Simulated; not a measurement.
# F3CsMn, a composed functional: a self-consistent calculation at fixed positions

Program: an electronic-structure code (development build), plane waves with its own PAW datasets. The cell is a known structure type with other elements put in, then strained and with its atoms displaced. It was generated, and needn't be a real material.

## Input

Lengths are in Å, energies in eV and positions fractional. Keys for the starting density, mixing and convergence are left out.

```yaml
crystal:
  lattice:
    - [4.363828, -0.000276, -0.007291]
    - [-0.000276, 4.361578, -0.007863]
    - [-0.007291, -0.007863, 4.319342]
  atoms:
    - { symbol: F, position: [0.511834, 0.015223, 0.968559], spin: 0.0 }
    - { symbol: F, position: [0.956652, 0.48623, 0.992367], spin: 0.0 }
    - { symbol: F, position: [0.971832, 0.007919, 0.491564], spin: 0.0 }
    - { symbol: Cs, position: [0.460212, 0.497134, 0.484348], spin: 0.0 }
    - { symbol: Mn, position: [0.04963, 0.986018, 0.095605], spin: 4.5 }
kpoints:
  mp_grid: { grid: [3, 3, 3], shift: [0, 0, 0] }
magnetization:
  spin_polarized: true
scf:
  occupations: { method: fermi_dirac }
hamiltonian:
  pseudopotentials: { kind: paw }
  xc: { exchange: pbe, correlation: pbe, exx: { coeff: 0.063 } }
basis:
  ecutwfc: 420
```

## Result

The hybrid ran on the mesh above. Its free energy and density were then corrected to a 4×4×4 mesh, by adding the change that a PBE run showed between the two meshes.

- Free energy: -11999.0797 eV per cell, -2399.8159 eV per atom (its zero depends on the PAW datasets)
- Valence electrons: 45
- k-points at the start of the run: 14
- Spin: collinear
- Total spin moment of the cell: about 5.0 μB

Electrons near each atom are the smooth valence density's integral over a sphere (radii in Å: F 0.96, Cs 1.40, Mn 1.40). The spheres may overlap, only waves up to 11 Å⁻¹ are summed, and the values aren't ionic charges. The spin moments are the program's own, from other spheres that don't overlap.

| Atom | Electrons | Spin moment, μB |
|---|---|---|
| F 1 | 6.70 | 0.06 |
| F 2 | 6.69 | 0.07 |
| F 3 | 6.79 | 0.10 |
| Cs 4 | 6.72 | 0.01 |
| Mn 5 | 14.48 | 3.67 |

Long-wave Fourier components of the smooth valence density, as its integral over the cell times exp(-iG·r), in electrons:

| h k l | d, Å | Re | Im |
|---|---|---|---|
| 1 0 0 | 4.364 | 12.5 | -1.71 |
| 0 1 0 | 4.362 | 13.2 | -0.50 |
| 0 0 1 | 4.319 | 11.1 | -6.14 |
| 1 -1 0 | 3.085 | 7.03 | -3.25 |
| 1 1 0 | 3.085 | 8.00 | -1.81 |
| 1 0 -1 | 3.075 | 7.64 | 5.54 |
| 0 1 -1 | 3.075 | 5.38 | 5.14 |
| 1 0 1 | 3.065 | 3.60 | -7.40 |
| 0 1 1 | 3.063 | 6.61 | -4.98 |
| 1 1 -1 | 2.516 | -7.55 | 3.00 |
| 1 -1 1 | 2.511 | -11.2 | -12.0 |
| 1 -1 -1 | 2.510 | -7.44 | 0.93 |
| 1 1 1 | 2.504 | -9.81 | -10.5 |
| 2 0 0 | 2.182 | 19.8 | -1.22 |

This state isn't known to be the ground state.
